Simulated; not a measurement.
# Se4Nb2Na2, PBE with spin-orbit coupling: a self-consistent calculation at fixed positions

Program: an electronic-structure code (development build), plane waves with its own PAW datasets. The cell matches entry 1538426 of the Crystallography Open Database, at 0.992 times its volume per atom.

## Input

Lengths are in Å, energies in eV and positions fractional. Keys for the starting density, mixing and convergence are left out.

```yaml
crystal:
  lattice:
    - [1.733099, 3.001811, 0.0]
    - [-1.733099, 3.001811, 0.0]
    - [0.0, 0.0, 15.322668]
  atoms:
    - { symbol: Se, position: [0.3333, 0.3334, 0.141] }
    - { symbol: Se, position: [0.6666, 0.6667, 0.641] }
    - { symbol: Se, position: [0.3333, 0.3334, 0.359] }
    - { symbol: Se, position: [0.6667, 0.6667, 0.859] }
    - { symbol: Nb, position: [0.0, 0.0, 0.25] }
    - { symbol: Nb, position: [0.0, 0.0, 0.75] }
    - { symbol: Na, position: [0.0, 0.0, 0.0] }
    - { symbol: Na, position: [0.0, 0.0, 0.5] }
kpoints:
  mp_grid: { grid: [6, 6, 2], shift: [0.0, 0.0, 0.0] }
magnetization:
  noncollinear: true
  spin_orbit: true
scf:
  occupations: { method: cold, width: 0.06 }
hamiltonian:
  pseudopotentials: { kind: paw_fr }
  xc: pbe
basis:
  ecutwfc: 420
```

## Result

- Free energy: -33964.4407 eV per cell, -4245.5551 eV per atom (its zero depends on the PAW datasets)
- Energy extrapolated to zero smearing: -33964.4407 eV per cell
- Valence electrons: 108
- k-points at the start of the run: 26
- Spin: spinor wavefunctions, with every site's spin moment under 0.01 μB

Electrons near each atom are the smooth valence density's integral over a sphere (radii in Å: Se 1.40, Nb 1.40, Na 1.40). The spheres may overlap, only waves up to 11 Å⁻¹ are summed, and the values aren't ionic charges.

| Atom | Electrons |
|---|---|
| Se 1 | 15.24 |
| Se 2 | 15.24 |
| Se 3 | 15.24 |
| Se 4 | 15.24 |
| Nb 5 | 11.43 |
| Nb 6 | 11.43 |
| Na 7 | 8.28 |
| Na 8 | 8.28 |

Long-wave Fourier components of the smooth valence density, as its integral over the cell times exp(-iG·r), in electrons:

| h k l | d, Å | Re | Im |
|---|---|---|---|
| 0 0 2 | 7.661 | -18.4 | 0.00 |
| 0 0 4 | 3.831 | -14.6 | 0.00 |
| 0 1 0 | 3.002 | 5.03 | 0.01 |
| 1 0 0 | 3.002 | 5.04 | 0.00 |
| 1 1 0 | 3.002 | 5.04 | 0.00 |
| 0 1 1 | 2.946 | -28.8 | 0.01 |
| 0 1 -1 | 2.946 | 28.8 | -0.01 |
| 1 0 1 | 2.946 | -28.8 | 0.00 |
| 1 0 -1 | 2.946 | 28.9 | 0.01 |
| 1 1 1 | 2.946 | 28.8 | 0.00 |
| 1 1 -1 | 2.946 | -28.9 | 0.01 |
| 0 1 2 | 2.795 | 4.63 | 0.00 |
| 0 1 -2 | 2.795 | 4.63 | 0.00 |
| 1 0 2 | 2.795 | 4.63 | 0.01 |

This state isn't known to be the ground state.
